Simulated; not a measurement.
# B2Os3Lu, PBE: a self-consistent calculation at fixed positions

Program: an electronic-structure code (development build), plane waves with its own PAW datasets. The cell is strained, with displaced atoms. It was generated, and needn't be a real material.

## Input

Lengths are in Å, energies in eV and positions fractional. Keys for the starting density, mixing and convergence are left out.

```yaml
crystal:
  lattice:
    - [5.659095, -0.008471, -0.083312]
    - [-2.836883, 4.730633, 0.109117]
    - [-0.046795, 0.043754, 3.092126]
  atoms:
    - { symbol: B, position: [0.3616, 0.657734, 0.079647] }
    - { symbol: B, position: [0.670245, 0.365121, 0.057524] }
    - { symbol: Os, position: [0.477662, 0.039339, 0.534484] }
    - { symbol: Os, position: [0.482877, 0.490845, 0.46746] }
    - { symbol: Os, position: [0.98882, 0.477669, 0.595074] }
    - { symbol: Lu, position: [0.949468, 0.880813, 0.958125] }
kpoints:
  mp_grid: { grid: [4, 4, 6], shift: [0.0, 0.5, 0.0] }
magnetization:
  spin_polarized: false
scf:
  occupations: { method: fermi_dirac }
  lower_state_search: "off"
hamiltonian:
  pseudopotentials: { kind: paw }
  xc: pbe
basis:
  ecutwfc: 420
```

## Result

- Free energy: -49197.2535 eV per cell, -8199.5423 eV per atom (its zero depends on the PAW datasets)
- Energy extrapolated to zero smearing: -49197.1995 eV per cell
- Valence electrons: 79
- k-points at the start of the run: 48
- Spin: not polarised

Electrons near each atom are the smooth valence density's integral over a sphere (radii in Å: B 1.15, Os 1.40, Lu 1.40). The spheres may overlap, only waves up to 11 Å⁻¹ are summed, and the values aren't ionic charges.

| Atom | Electrons |
|---|---|
| B 1 | 3.42 |
| B 2 | 3.51 |
| Os 3 | 15.10 |
| Os 4 | 15.57 |
| Os 5 | 15.09 |
| Lu 6 | 23.17 |

Long-wave Fourier components of the smooth valence density, as its integral over the cell times exp(-iG·r), in electrons:

| h k l | d, Å | Re | Im |
|---|---|---|---|
| 1 -1 0 | 4.859 | 6.08 | -12.2 |
| 1 0 0 | 4.849 | 5.07 | 4.65 |
| 0 1 0 | 4.725 | -0.08 | 8.98 |
| 0 0 1 | 3.090 | -6.47 | 8.63 |
| 2 -1 0 | 2.829 | 9.11 | 0.64 |
| 1 -2 0 | 2.755 | 1.45 | -21.6 |
| 1 1 0 | 2.749 | 1.91 | 14.4 |
| 1 -1 -1 | 2.656 | 16.8 | -0.78 |
| 0 1 1 | 2.620 | 14.8 | 16.1 |
| 1 0 -1 | 2.619 | 23.6 | -2.50 |
| 1 0 1 | 2.593 | 20.3 | 15.1 |
| 1 -1 1 | 2.561 | 20.9 | -7.72 |
| 0 1 -1 | 2.553 | 17.9 | 10.8 |
| 2 -2 0 | 2.429 | 27.0 | -6.51 |

This state isn't known to be the ground state.
